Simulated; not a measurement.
# Sn2O4, r2SCAN: a self-consistent calculation at fixed positions

Program: an electronic-structure code (development build), plane waves with its own PAW datasets. The cell matches entry 1000062 of the Crystallography Open Database, at 0.987 times its volume per atom.

## Input

Lengths are in Å, energies in eV and positions fractional. Keys for the starting density, mixing and convergence are left out.

```yaml
crystal:
  lattice:
    - [4.71669699, 0.0, 0.0]
    - [0.0, 4.71669699, 0.0]
    - [0.0, 0.0, 3.17217285]
  atoms:
    - { symbol: Sn, position: [0.0, 0.0, 0.0] }
    - { symbol: Sn, position: [0.5, 0.5, 0.5] }
    - { symbol: O, position: [0.3071, 0.3071, 0.0] }
    - { symbol: O, position: [0.1929, 0.8071, 0.5] }
    - { symbol: O, position: [0.6929, 0.6929, 0.0] }
    - { symbol: O, position: [0.8071, 0.1929, 0.5] }
kpoints:
  mp_grid: { grid: [4, 4, 6], shift: [0.5, 0.5, 0.5] }
magnetization:
  spin_polarized: false
scf:
  occupations: { method: fermi_dirac, width: 0.1066 }
  lower_state_search: "off"
hamiltonian:
  pseudopotentials: { kind: paw }
  xc: r2scan
basis:
  ecutwfc: 500
```

## Result

- Free energy: -14352.3844 eV per cell, -2392.0641 eV per atom (its zero depends on the PAW datasets)
- Energy extrapolated to zero smearing: -14352.3844 eV per cell
- Valence electrons: 52
- k-points at the start of the run: 9
- Spin: not polarised

Electrons near each atom are the smooth valence density's integral over a sphere (radii in Å: Sn 1.40, O 0.95). The spheres may overlap, only waves up to 11 Å⁻¹ are summed, and the values aren't ionic charges.

| Atom | Electrons |
|---|---|
| Sn 1 | 12.76 |
| Sn 2 | 12.76 |
| O 3 | 5.84 |
| O 4 | 5.84 |
| O 5 | 5.84 |
| O 6 | 5.84 |

Long-wave Fourier components of the smooth valence density, as its integral over the cell times exp(-iG·r), in electrons:

| h k l | d, Å | Re | Im |
|---|---|---|---|
| 1 1 0 | 3.335 | 19.7 | 0.00 |
| 1 -1 0 | 3.335 | 19.7 | 0.00 |
| 0 1 1 | 2.632 | 8.56 | 0.00 |
| 0 1 -1 | 2.632 | 8.56 | 0.00 |
| 1 0 1 | 2.632 | 8.56 | 0.00 |
| 1 0 -1 | 2.632 | 8.56 | 0.00 |
| 0 2 0 | 2.358 | 1.83 | 0.00 |
| 2 0 0 | 2.358 | 1.83 | 0.00 |
| 1 1 1 | 2.299 | -12.8 | 0.00 |
| 1 1 -1 | 2.299 | -12.8 | 0.00 |
| 1 -1 1 | 2.299 | 12.8 | 0.00 |
| 1 -1 -1 | 2.299 | 12.8 | 0.00 |
| 1 2 0 | 2.109 | 8.13 | 0.00 |
| 1 -2 0 | 2.109 | -8.13 | 0.00 |

This state isn't known to be the ground state.
